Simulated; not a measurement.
# NbRb2Cl6, PBE: a self-consistent calculation at fixed positions

Program: an electronic-structure code (development build), plane waves with its own PAW datasets. The cell is a known structure type with other elements put in, at an estimated volume. It was generated, and needn't be a real material.

## Input

Lengths are in Å, energies in eV and positions fractional. Keys for the starting density, mixing and convergence are left out.

```yaml
crystal:
  lattice:
    - [0.0, 4.961832, 4.961832]
    - [4.961832, 0.0, 4.961832]
    - [4.961832, 4.961832, 0.0]
  atoms:
    - { symbol: Nb, position: [0.0, 0.0, 0.0] }
    - { symbol: Rb, position: [0.25, 0.25, 0.25] }
    - { symbol: Rb, position: [0.75, 0.75, 0.75] }
    - { symbol: Cl, position: [0.765, 0.235, 0.235] }
    - { symbol: Cl, position: [0.235, 0.765, 0.235] }
    - { symbol: Cl, position: [0.235, 0.765, 0.765] }
    - { symbol: Cl, position: [0.765, 0.235, 0.765] }
    - { symbol: Cl, position: [0.235, 0.235, 0.765] }
    - { symbol: Cl, position: [0.765, 0.765, 0.235] }
kpoints:
  mp_grid: { grid: [3, 3, 3], shift: [0.0, 0.0, 0.0] }
magnetization:
  spin_polarized: false
scf:
  occupations: { method: fermi_dirac }
  lower_state_search: "off"
hamiltonian:
  pseudopotentials: { kind: paw }
  xc: pbe
basis:
  ecutwfc: 420
```

## Result

- Free energy: -17578.3356 eV per cell, -1953.1484 eV per atom (its zero depends on the PAW datasets)
- Energy extrapolated to zero smearing: -17578.2326 eV per cell
- Valence electrons: 73
- k-points at the start of the run: 4
- Spin: not polarised

Electrons near each atom are the smooth valence density's integral over a sphere (radii in Å: Nb 1.40, Rb 1.40, Cl 1.28). The spheres may overlap, only waves up to 11 Å⁻¹ are summed, and the values aren't ionic charges.

| Atom | Electrons |
|---|---|
| Nb 1 | 11.64 |
| Rb 2 | 7.44 |
| Rb 3 | 7.44 |
| Cl 4 | 6.30 |
| Cl 5 | 6.30 |
| Cl 6 | 6.30 |
| Cl 7 | 6.30 |
| Cl 8 | 6.30 |
| Cl 9 | 6.30 |

Long-wave Fourier components of the smooth valence density, as its integral over the cell times exp(-iG·r), in electrons:

| h k l | d, Å | Re | Im |
|---|---|---|---|
| 0 0 1 | 5.729 | 13.7 | 0.00 |
| 0 1 0 | 5.729 | 13.7 | 0.00 |
| 1 0 0 | 5.729 | 13.7 | 0.00 |
| 1 1 1 | 5.729 | 13.7 | 0.00 |
| 0 1 1 | 4.962 | 8.11 | 0.00 |
| 1 0 1 | 4.962 | 8.11 | 0.00 |
| 1 1 0 | 4.962 | 8.11 | 0.00 |
| 0 1 -1 | 3.509 | 9.46 | 0.00 |
| 1 0 -1 | 3.509 | 9.46 | 0.00 |
| 1 1 2 | 3.509 | 9.46 | 0.00 |
| 1 2 1 | 3.509 | 9.46 | 0.00 |
| 1 -1 0 | 3.509 | 9.46 | 0.00 |
| 2 1 1 | 3.509 | 9.46 | 0.00 |
| 0 1 2 | 2.992 | 6.01 | 0.00 |

This state isn't known to be the ground state.
